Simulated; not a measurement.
# Li2SnZn, PBEsol: a self-consistent calculation at fixed positions

Program: an electronic-structure code (development build), plane waves with its own PAW datasets. The cell is strained, with displaced atoms. It was generated, and needn't be a real material.

## Input

Lengths are in Å, energies in eV and positions fractional. Keys for the starting density, mixing and convergence are left out.

```yaml
crystal:
  lattice:
    - [-0.074585, 3.413717, 3.475914]
    - [3.303725, 0.054905, 3.346423]
    - [3.300497, 3.280999, 0.058134]
  atoms:
    - { symbol: Li, position: [0.352586, 0.204443, 0.246042] }
    - { symbol: Li, position: [0.782558, 0.700963, 0.810102] }
    - { symbol: Sn, position: [0.052413, 0.03478, 0.056326] }
    - { symbol: Zn, position: [0.449371, 0.481946, 0.465411] }
kpoints:
  mp_grid: { grid: [5, 5, 5], shift: [0.0, 0.0, 0.5] }
magnetization:
  spin_polarized: false
scf:
  occupations: { method: fermi_dirac }
  lower_state_search: "off"
hamiltonian:
  pseudopotentials: { kind: paw }
  xc: pbesol
basis:
  ecutwfc: 420
```

## Result

- Free energy: -9637.1938 eV per cell, -2409.2984 eV per atom (its zero depends on the PAW datasets)
- Energy extrapolated to zero smearing: -9637.1775 eV per cell
- Valence electrons: 32
- k-points at the start of the run: 63
- Spin: not polarised

Electrons near each atom are the smooth valence density's integral over a sphere (radii in Å: Li 1.40, Sn 1.40, Zn 1.40). The spheres may overlap, only waves up to 11 Å⁻¹ are summed, and the values aren't ionic charges.

| Atom | Electrons |
|---|---|
| Li 1 | 2.82 |
| Li 2 | 2.79 |
| Sn 3 | 12.30 |
| Zn 4 | 11.15 |

Long-wave Fourier components of the smooth valence density, as its integral over the cell times exp(-iG·r), in electrons:

| h k l | d, Å | Re | Im |
|---|---|---|---|
| 1 0 0 | 3.994 | -0.46 | -5.89 |
| 1 1 1 | 3.877 | -1.34 | -13.5 |
| 0 1 0 | 3.794 | 0.10 | -3.22 |
| 0 0 1 | 3.788 | 0.78 | -5.58 |
| 1 1 0 | 3.378 | 12.0 | -0.44 |
| 0 1 1 | 3.338 | 12.1 | -2.37 |
| 1 0 1 | 3.315 | 11.3 | 1.19 |
| 2 1 1 | 2.435 | 8.70 | -2.17 |
| 1 0 -1 | 2.399 | 16.6 | 0.14 |
| 1 -1 0 | 2.379 | 15.8 | -1.32 |
| 1 2 1 | 2.351 | 11.1 | -0.73 |
| 1 1 2 | 2.326 | 9.32 | -1.95 |
| 0 1 -1 | 2.303 | 15.9 | 1.50 |
| 2 1 0 | 2.079 | -0.18 | -9.36 |

This state isn't known to be the ground state.
